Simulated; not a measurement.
# PbTiO3, PBE0: a self-consistent calculation at fixed positions

Program: an electronic-structure code (development build), plane waves with its own PAW datasets. The cell is strained, with displaced atoms. It was generated, and needn't be a real material.

## Input

Lengths are in Å, energies in eV and positions fractional. Keys for the starting density, mixing and convergence are left out.

```yaml
crystal:
  lattice:
    - [3.857883, -0.053406, 0.055063]
    - [-0.053406, 4.038376, 0.004]
    - [0.058965, 0.004284, 4.170628]
  atoms:
    - { symbol: Pb, position: [0.00025, 0.9981, 0.009135] }
    - { symbol: Ti, position: [0.475259, 0.474699, 0.531747], spin: 1.0 }
    - { symbol: O, position: [0.506974, 0.481185, 0.118726] }
    - { symbol: O, position: [0.482288, 0.990888, 0.626571] }
    - { symbol: O, position: [0.974674, 0.496766, 0.638375] }
kpoints:
  mp_grid: { grid: [3, 3, 3], shift: [0, 0, 0] }
magnetization:
  spin_polarized: true
scf:
  occupations: { method: fermi_dirac, width: 0.0155 }
hamiltonian:
  pseudopotentials: { kind: paw }
  xc: pbe0
basis:
  ecutwfc: 420
```

## Result

The hybrid ran on the mesh above. Its free energy and density were then corrected to a 5×5×4 mesh, by adding the change that a PBE run showed between the two meshes.

- Free energy: -16112.1898 eV per cell, -3222.4380 eV per atom (its zero depends on the PAW datasets)
- Valence electrons: 44
- k-points at the start of the run: 14
- Spin: collinear, with every site's spin moment under 0.01 μB

Electrons near each atom are the smooth valence density's integral over a sphere (radii in Å: Pb 1.40, Ti 1.40, O 0.95). The spheres may overlap, only waves up to 11 Å⁻¹ are summed, and the values aren't ionic charges.

| Atom | Electrons |
|---|---|
| Pb 1 | 11.80 |
| Ti 2 | 11.92 |
| O 3 | 5.75 |
| O 4 | 5.71 |
| O 5 | 5.74 |

Long-wave Fourier components of the smooth valence density, as the integral over the cell of the density times exp(-iG·r), in electrons:

| h k l | d, Å | Re | Im |
|---|---|---|---|
| 0 0 1 | 4.169 | -2.17 | 5.32 |
| 0 1 0 | 4.037 | -4.16 | -1.67 |
| 1 0 0 | 3.856 | -4.21 | -0.83 |
| 0 1 1 | 2.904 | 10.2 | 1.65 |
| 0 1 -1 | 2.897 | 10.7 | -0.31 |
| 1 0 1 | 2.872 | 11.0 | 2.49 |
| 1 -1 0 | 2.827 | 9.37 | -1.67 |
| 1 0 -1 | 2.792 | 10.3 | -0.35 |
| 1 1 0 | 2.751 | 8.93 | 0.98 |
| 1 -1 1 | 2.361 | 7.79 | -7.25 |
| 1 1 1 | 2.320 | 8.50 | -7.74 |
| 1 -1 -1 | 2.319 | 7.33 | 7.09 |
| 1 1 -1 | 2.273 | 6.72 | 6.36 |
| 0 0 2 | 2.085 | 8.77 | -12.1 |

This state isn't known to be the ground state. A hybrid can settle in a wrong state on a partly filled d or f shell, so these values are doubtful.
